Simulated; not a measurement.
# Be2KF8Pb, LDA: a self-consistent calculation at fixed positions

Program: an electronic-structure code (development build), plane waves with its own PAW datasets. The cell is a crystal's, with a point defect. It was generated, and needn't be a real material.

## Input

Lengths are in Å, energies in eV and positions fractional. Keys for the starting density, mixing and convergence are left out.

```yaml
crystal:
  lattice:
    - [5.487944, 0.105231, 0.020384]
    - [-2.65284, 4.441, 0.045525]
    - [-2.68806, 1.525846, 6.459039]
  atoms:
    - { symbol: Be, position: [0.395353, 0.603486, 0.218064] }
    - { symbol: Be, position: [0.603209, 0.405905, 0.781351] }
    - { symbol: K, position: [0.212376, 0.788231, 0.618851] }
    - { symbol: F, position: [0.333763, 0.674282, 0.987957] }
    - { symbol: F, position: [0.670718, 0.339659, 0.012152] }
    - { symbol: Pb, position: [0.012524, 0.006611, 0.99981] }
    - { symbol: F, position: [0.274502, 0.723474, 0.294647] }
    - { symbol: F, position: [0.279756, 0.272601, 0.292393] }
    - { symbol: F, position: [0.745878, 0.718094, 0.300229] }
    - { symbol: F, position: [0.710206, 0.275539, 0.705292] }
    - { symbol: F, position: [0.259548, 0.271198, 0.705264] }
    - { symbol: F, position: [0.731999, 0.749055, 0.715304] }
kpoints:
  mp_grid: { grid: [4, 4, 3], shift: [0.5, 0.5, 0.0] }
magnetization:
  spin_polarized: false
scf:
  occupations: { method: fermi_dirac, width: 0.1332 }
  lower_state_search: "off"
hamiltonian:
  pseudopotentials: { kind: paw }
  xc: lda
basis:
  ecutwfc: 420
```

## Result

- Free energy: -19634.5893 eV per cell, -1636.2158 eV per atom (its zero depends on the PAW datasets)
- Energy extrapolated to zero smearing: -19634.4576 eV per cell
- Valence electrons: 83
- k-points at the start of the run: 24
- Spin: not polarised

Electrons near each atom are the smooth valence density's integral over a sphere (radii in Å: Be 1.31, K 1.40, F 0.96, Pb 1.40). The spheres may overlap, only waves up to 11 Å⁻¹ are summed, and the values aren't ionic charges.

| Atom | Electrons |
|---|---|
| Be 1 | 7.11 |
| Be 2 | 7.11 |
| K 3 | 7.90 |
| F 4 | 6.75 |
| F 5 | 6.71 |
| Pb 6 | 11.61 |
| F 7 | 6.74 |
| F 8 | 6.72 |
| F 9 | 6.62 |
| F 10 | 6.75 |
| F 11 | 6.68 |
| F 12 | 6.72 |

Long-wave Fourier components of the smooth valence density, as its integral over the cell times exp(-iG·r), in electrons:

| h k l | d, Å | Re | Im |
|---|---|---|---|
| 0 0 1 | 6.449 | 9.02 | 5.30 |
| 1 0 0 | 4.647 | -1.22 | -7.29 |
| 1 -1 -1 | 4.483 | -0.54 | 5.52 |
| 0 1 0 | 4.350 | -1.52 | 6.19 |
| 1 0 -1 | 4.242 | 11.1 | 3.34 |
| 1 -1 0 | 4.144 | 10.9 | -4.21 |
| 0 1 1 | 4.112 | 10.6 | -2.25 |
| 1 0 1 | 3.427 | -4.74 | 4.09 |
| 1 -1 -2 | 3.345 | -4.38 | -5.72 |
| 0 1 -1 | 3.251 | -4.43 | -5.86 |
| 0 0 2 | 3.224 | -10.6 | -4.52 |
| 1 0 -2 | 2.976 | 5.63 | 0.19 |
| 0 1 2 | 2.968 | 3.46 | -1.46 |
| 1 -1 1 | 2.951 | 5.54 | -1.15 |

This state isn't known to be the ground state.
